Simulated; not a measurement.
# In4Ni2S8, r2SCAN: a self-consistent calculation at fixed positions

Program: an electronic-structure code (development build), plane waves with its own PAW datasets. The cell is strained, with displaced atoms. It was generated, and needn't be a real material.

## Input

Lengths are in Å, energies in eV and positions fractional. Keys for the starting density, mixing and convergence are left out.

```yaml
crystal:
  lattice:
    - [0.103175, 5.074325, 5.167099]
    - [5.340246, -0.030512, 5.300786]
    - [5.23307, 5.100836, 0.076664]
  atoms:
    - { symbol: In, position: [0.615901, 0.627385, 0.623783] }
    - { symbol: In, position: [0.124352, 0.624388, 0.633716] }
    - { symbol: In, position: [0.621648, 0.62959, 0.128059] }
    - { symbol: In, position: [0.631627, 0.117482, 0.622568] }
    - { symbol: Ni, position: [0.00712, 0.991575, 0.997334] }
    - { symbol: Ni, position: [0.245938, 0.255503, 0.25018] }
    - { symbol: S, position: [0.38481, 0.384217, 0.383934] }
    - { symbol: S, position: [0.401112, 0.872043, 0.854385] }
    - { symbol: S, position: [0.388972, 0.381835, 0.841905] }
    - { symbol: S, position: [0.857774, 0.416316, 0.846682] }
    - { symbol: S, position: [0.843922, 0.39045, 0.377112] }
    - { symbol: S, position: [0.864361, 0.871892, 0.863711] }
    - { symbol: S, position: [0.389838, 0.843386, 0.381609] }
    - { symbol: S, position: [0.869585, 0.859878, 0.407174] }
kpoints:
  mp_grid: { grid: [3, 3, 3], shift: [0.0, 0.5, 0.5] }
magnetization:
  spin_polarized: false
scf:
  occupations: { method: fermi_dirac }
  lower_state_search: "off"
hamiltonian:
  pseudopotentials: { kind: paw }
  xc: r2scan
basis:
  ecutwfc: 500
```

## Result

- Free energy: -41389.1608 eV per cell, -2956.3686 eV per atom (its zero depends on the PAW datasets)
- Energy extrapolated to zero smearing: -41388.9231 eV per cell
- Valence electrons: 136
- k-points at the start of the run: 14
- Spin: not polarised

Electrons near each atom are the smooth valence density's integral over a sphere (radii in Å: In 1.40, Ni 1.38, S 1.32). The spheres may overlap, only waves up to 11 Å⁻¹ are summed, and the values aren't ionic charges.

| Atom | Electrons |
|---|---|
| In 1 | 11.77 |
| In 2 | 11.71 |
| In 3 | 11.69 |
| In 4 | 11.70 |
| Ni 5 | 17.26 |
| Ni 6 | 17.24 |
| S 7 | 5.46 |
| S 8 | 5.49 |
| S 9 | 5.50 |
| S 10 | 5.48 |
| S 11 | 5.50 |
| S 12 | 5.51 |
| S 13 | 5.53 |
| S 14 | 5.49 |

Long-wave Fourier components of the smooth valence density, as its integral over the cell times exp(-iG·r), in electrons:

| h k l | d, Å | Re | Im |
|---|---|---|---|
| 0 1 0 | 6.080 | -1.61 | 3.34 |
| 1 1 1 | 6.032 | -1.72 | 0.06 |
| 0 0 1 | 5.918 | -2.02 | 2.27 |
| 1 0 0 | 5.877 | -1.51 | 0.67 |
| 0 1 1 | 5.232 | -0.24 | 1.70 |
| 1 1 0 | 5.192 | -0.05 | 0.31 |
| 1 0 1 | 5.103 | 0.59 | -0.94 |
| 1 2 1 | 3.762 | 29.8 | -1.05 |
| 0 1 -1 | 3.660 | 29.9 | -0.22 |
| 1 -1 0 | 3.654 | 29.8 | 0.45 |
| 1 1 2 | 3.652 | 29.6 | 1.19 |
| 2 1 1 | 3.619 | 29.6 | -0.96 |
| 1 0 -1 | 3.613 | 29.6 | -1.41 |
| 0 2 1 | 3.184 | 25.1 | 27.2 |

This state isn't known to be the ground state.
